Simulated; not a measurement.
# Se4HgIn2, PBE with spin-orbit coupling: a self-consistent calculation at fixed positions

Program: an electronic-structure code (development build), plane waves with its own PAW datasets. The cell is strained, with displaced atoms. It was generated, and needn't be a real material.

## Input

Lengths are in Å, energies in eV and positions fractional. Keys for the starting density, mixing and convergence are left out.

```yaml
crystal:
  lattice:
    - [0.013587, 5.686768, 0.021078]
    - [5.70514, 0.013587, -0.010113]
    - [2.869715, 2.828601, -5.832821]
  atoms:
    - { symbol: Se, position: [0.401004, 0.397237, 0.726328] }
    - { symbol: Se, position: [0.590475, 0.107039, 0.266196] }
    - { symbol: Se, position: [0.934221, 0.878823, 0.712401] }
    - { symbol: Se, position: [0.124118, 0.6017, 0.277009] }
    - { symbol: Hg, position: [0.026738, 0.945642, 0.018075] }
    - { symbol: In, position: [0.785079, 0.276265, 0.469651] }
    - { symbol: In, position: [0.473692, 0.53289, 0.00719] }
kpoints:
  mp_grid: { grid: [4, 4, 3], shift: [0.5, 0.0, 0.5] }
magnetization:
  noncollinear: true
  spin_orbit: true
scf:
  occupations: { method: fermi_dirac, width: 0.147 }
hamiltonian:
  pseudopotentials: { kind: paw_fr }
  xc: pbe
basis:
  ecutwfc: 420
```

## Result

- Free energy: -46931.4150 eV per cell, -6704.4879 eV per atom (its zero depends on the PAW datasets)
- Energy extrapolated to zero smearing: -46931.4133 eV per cell
- Valence electrons: 110
- k-points at the start of the run: 24
- Spin: spinor wavefunctions, with every site's spin moment under 0.01 μB

Electrons near each atom are the smooth valence density's integral over a sphere (radii in Å: Se 1.40, Hg 1.40, In 1.40). The spheres may overlap, only waves up to 11 Å⁻¹ are summed, and the values aren't ionic charges.

| Atom | Electrons |
|---|---|
| Se 1 | 15.06 |
| Se 2 | 15.00 |
| Se 3 | 15.01 |
| Se 4 | 15.62 |
| Hg 5 | 18.73 |
| In 6 | 11.81 |
| In 7 | 11.61 |

Long-wave Fourier components of the smooth valence density, as the integral over the cell of the density times exp(-iG·r), in electrons:

| h k l | d, Å | Re | Im |
|---|---|---|---|
| 0 0 1 | 5.838 | 8.10 | -4.69 |
| 0 1 1 | 5.133 | 4.51 | 14.1 |
| 1 0 0 | 5.128 | 8.06 | 0.88 |
| 0 1 0 | 5.119 | 2.60 | -1.71 |
| 1 0 1 | 5.098 | 4.10 | -12.2 |
| 1 1 1 | 4.037 | 15.2 | 8.53 |
| 1 -1 0 | 4.018 | 11.9 | -7.67 |
| 1 1 0 | 3.325 | 31.5 | 43.2 |
| 1 -1 -1 | 3.322 | 22.2 | -48.0 |
| 1 1 2 | 3.316 | 29.8 | -47.9 |
| 1 -1 1 | 3.298 | 30.0 | 41.3 |
| 1 0 -1 | 3.223 | 0.49 | -11.4 |
| 0 1 2 | 3.220 | 9.26 | -6.03 |
| 0 1 -1 | 3.210 | 8.01 | 14.0 |

This state isn't known to be the ground state.
